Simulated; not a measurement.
# Hf10Pb6, PBEsol: a self-consistent calculation at fixed positions

Program: an electronic-structure code (development build), plane waves with its own PAW datasets. The cell is a slab in vacuum. It was generated, and needn't be a real material.

## Input

Lengths are in Å, energies in eV and positions fractional. Keys for the starting density, mixing and convergence are left out.

```yaml
crystal:
  lattice:
    - [8.629467, 0.0, 0.0]
    - [-4.149409, 9.320456, 0.0]
    - [0.0, 0.0, 15.304274]
  atoms:
    - { symbol: Hf, position: [0.790623, 0.844775, 0.048547] }
    - { symbol: Hf, position: [0.145886, 0.037134, 0.215557] }
    - { symbol: Hf, position: [0.431235, 0.37439, 0.290859] }
    - { symbol: Hf, position: [0.277502, 0.322124, 0.045473] }
    - { symbol: Hf, position: [0.149129, 0.518599, 0.208944] }
    - { symbol: Hf, position: [0.859995, 0.191331, 0.142497] }
    - { symbol: Hf, position: [0.351365, 0.686245, 0.02033] }
    - { symbol: Hf, position: [0.83502, 0.691781, 0.259947] }
    - { symbol: Hf, position: [0.725091, 0.467797, 0.104053] }
    - { symbol: Hf, position: [0.44452, 0.880692, 0.164334] }
    - { symbol: Pb, position: [0.483335, 0.605262, 0.166082] }
    - { symbol: Pb, position: [0.02594, 0.409176, 0.024065] }
    - { symbol: Pb, position: [0.768657, 0.373069, 0.274204] }
    - { symbol: Pb, position: [0.789417, 0.947784, 0.25259] }
    - { symbol: Pb, position: [0.082358, 0.749434, 0.098645] }
    - { symbol: Pb, position: [0.512301, 0.185462, 0.138751] }
kpoints:
  mp_grid: { grid: [3, 2, 1], shift: [0.5, 0.0, 0.0] }
magnetization:
  spin_polarized: false
scf:
  occupations: { method: fermi_dirac }
  lower_state_search: "off"
hamiltonian:
  pseudopotentials: { kind: paw }
  xc: pbesol
basis:
  ecutwfc: 420
```

## Result

- Free energy: -226489.6679 eV per cell, -14155.6042 eV per atom (its zero depends on the PAW datasets)
- Energy extrapolated to zero smearing: -226489.2886 eV per cell
- Valence electrons: 344
- k-points at the start of the run: 4
- Spin: not polarised

Electrons near each atom are the smooth valence density's integral over a sphere (radii in Å: Hf 1.40, Pb 1.40). The spheres may overlap, only waves up to 11 Å⁻¹ are summed, and the values aren't ionic charges.

| Atom | Electrons |
|---|---|
| Hf 1 | 23.60 |
| Hf 2 | 23.66 |
| Hf 3 | 23.72 |
| Hf 4 | 23.73 |
| Hf 5 | 23.79 |
| Hf 6 | 23.84 |
| Hf 7 | 23.92 |
| Hf 8 | 23.79 |
| Hf 9 | 23.87 |
| Hf 10 | 23.86 |
| Pb 11 | 12.38 |
| Pb 12 | 12.33 |
| Pb 13 | 12.24 |
| Pb 14 | 12.28 |
| Pb 15 | 12.20 |
| Pb 16 | 12.29 |

Long-wave Fourier components of the smooth valence density, as its integral over the cell times exp(-iG·r), in electrons:

| h k l | d, Å | Re | Im |
|---|---|---|---|
| 0 0 1 | 15.304 | 165 | -234 |
| 0 1 0 | 9.320 | -43.4 | 9.33 |
| 0 1 1 | 7.960 | -19.7 | 35.5 |
| 0 1 -1 | 7.960 | -17.3 | -6.49 |
| 1 0 0 | 7.883 | -1.18 | 2.76 |
| 1 -1 0 | 7.778 | 22.6 | 15.1 |
| 0 0 2 | 7.652 | -51.7 | -143 |
| 1 0 1 | 7.008 | 13.7 | -11.0 |
| 1 0 -1 | 7.008 | -12.5 | -9.54 |
| 1 -1 1 | 6.934 | -17.4 | 18.1 |
| 1 -1 -1 | 6.934 | 4.14 | 52.3 |
| 0 1 2 | 5.914 | -4.00 | 7.07 |
| 0 1 -2 | 5.914 | -14.5 | 14.0 |
| 1 0 2 | 5.491 | -2.55 | -18.5 |

This state isn't known to be the ground state.
